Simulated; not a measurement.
# Bi8Pb4, r2SCAN: a self-consistent calculation at fixed positions

Program: an electronic-structure code (development build), plane waves with its own PAW datasets. The cell is a known structure type with other elements put in, then strained and with its atoms displaced. It was generated, and needn't be a real material.

## Input

Lengths are in Å, energies in eV and positions fractional. Keys for the starting density, mixing and convergence are left out.

```yaml
crystal:
  lattice:
    - [7.474749, 0.012673, 0.061056]
    - [0.012442, 7.174708, 0.001332]
    - [-3.444669, -0.004724, 6.590336]
  atoms:
    - { symbol: Bi, position: [0.343936, 0.407761, 0.203876] }
    - { symbol: Bi, position: [0.650086, 0.908957, 0.324012] }
    - { symbol: Bi, position: [0.655441, 0.667473, 0.876082] }
    - { symbol: Bi, position: [0.324737, 0.169131, 0.653215] }
    - { symbol: Bi, position: [0.177669, 0.65628, 0.368082] }
    - { symbol: Bi, position: [0.839107, 0.181435, 0.125032] }
    - { symbol: Bi, position: [0.81082, 0.380479, 0.634239] }
    - { symbol: Bi, position: [0.153469, 0.848614, 0.826557] }
    - { symbol: Pb, position: [0.247509, 0.981654, 0.264173] }
    - { symbol: Pb, position: [0.727458, 0.51254, 0.238741] }
    - { symbol: Pb, position: [0.734533, 0.000804, 0.739616] }
    - { symbol: Pb, position: [0.323474, 0.52475, 0.794931] }
kpoints:
  mp_grid: { grid: [3, 3, 3], shift: [0.0, 0.5, 0.5] }
magnetization:
  spin_polarized: false
scf:
  occupations: { method: gaussian, width: 0.0792 }
  lower_state_search: "off"
hamiltonian:
  pseudopotentials: { kind: paw }
  xc: r2scan
basis:
  ecutwfc: 500
```

## Result

- Free energy: -146962.9131 eV per cell, -12246.9094 eV per atom (its zero depends on the PAW datasets)
- Energy extrapolated to zero smearing: -146962.9039 eV per cell
- Valence electrons: 176
- k-points at the start of the run: 14
- Spin: not polarised

Electrons near each atom are the smooth valence density's integral over a sphere (radii in Å: Bi 1.40, Pb 1.40). The spheres may overlap, only waves up to 11 Å⁻¹ are summed, and the values aren't ionic charges.

| Atom | Electrons |
|---|---|
| Bi 1 | 12.95 |
| Bi 2 | 12.90 |
| Bi 3 | 13.15 |
| Bi 4 | 12.91 |
| Bi 5 | 13.07 |
| Bi 6 | 12.92 |
| Bi 7 | 12.84 |
| Bi 8 | 12.91 |
| Pb 9 | 12.27 |
| Pb 10 | 12.32 |
| Pb 11 | 12.24 |
| Pb 12 | 12.44 |

Long-wave Fourier components of the smooth valence density, as its integral over the cell times exp(-iG·r), in electrons:

| h k l | d, Å | Re | Im |
|---|---|---|---|
| 0 1 0 | 7.175 | -3.72 | 4.77 |
| 1 0 0 | 6.653 | -11.2 | 0.70 |
| 0 0 1 | 6.618 | -0.16 | -2.24 |
| 1 0 -1 | 6.361 | 0.27 | 7.08 |
| 1 1 0 | 4.886 | 12.9 | 0.58 |
| 1 -1 0 | 4.870 | -0.71 | 2.47 |
| 0 1 1 | 4.865 | -4.73 | 7.03 |
| 0 1 -1 | 4.864 | -1.81 | 1.65 |
| 1 1 -1 | 4.766 | 19.6 | -4.72 |
| 1 -1 -1 | 4.753 | 15.9 | 2.40 |
| 1 0 1 | 3.889 | -1.48 | 5.61 |
| 2 0 -1 | 3.732 | 8.51 | -1.22 |
| 1 0 -2 | 3.714 | -3.07 | 12.0 |
| 0 2 0 | 3.587 | 20.4 | 1.25 |

This state isn't known to be the ground state.
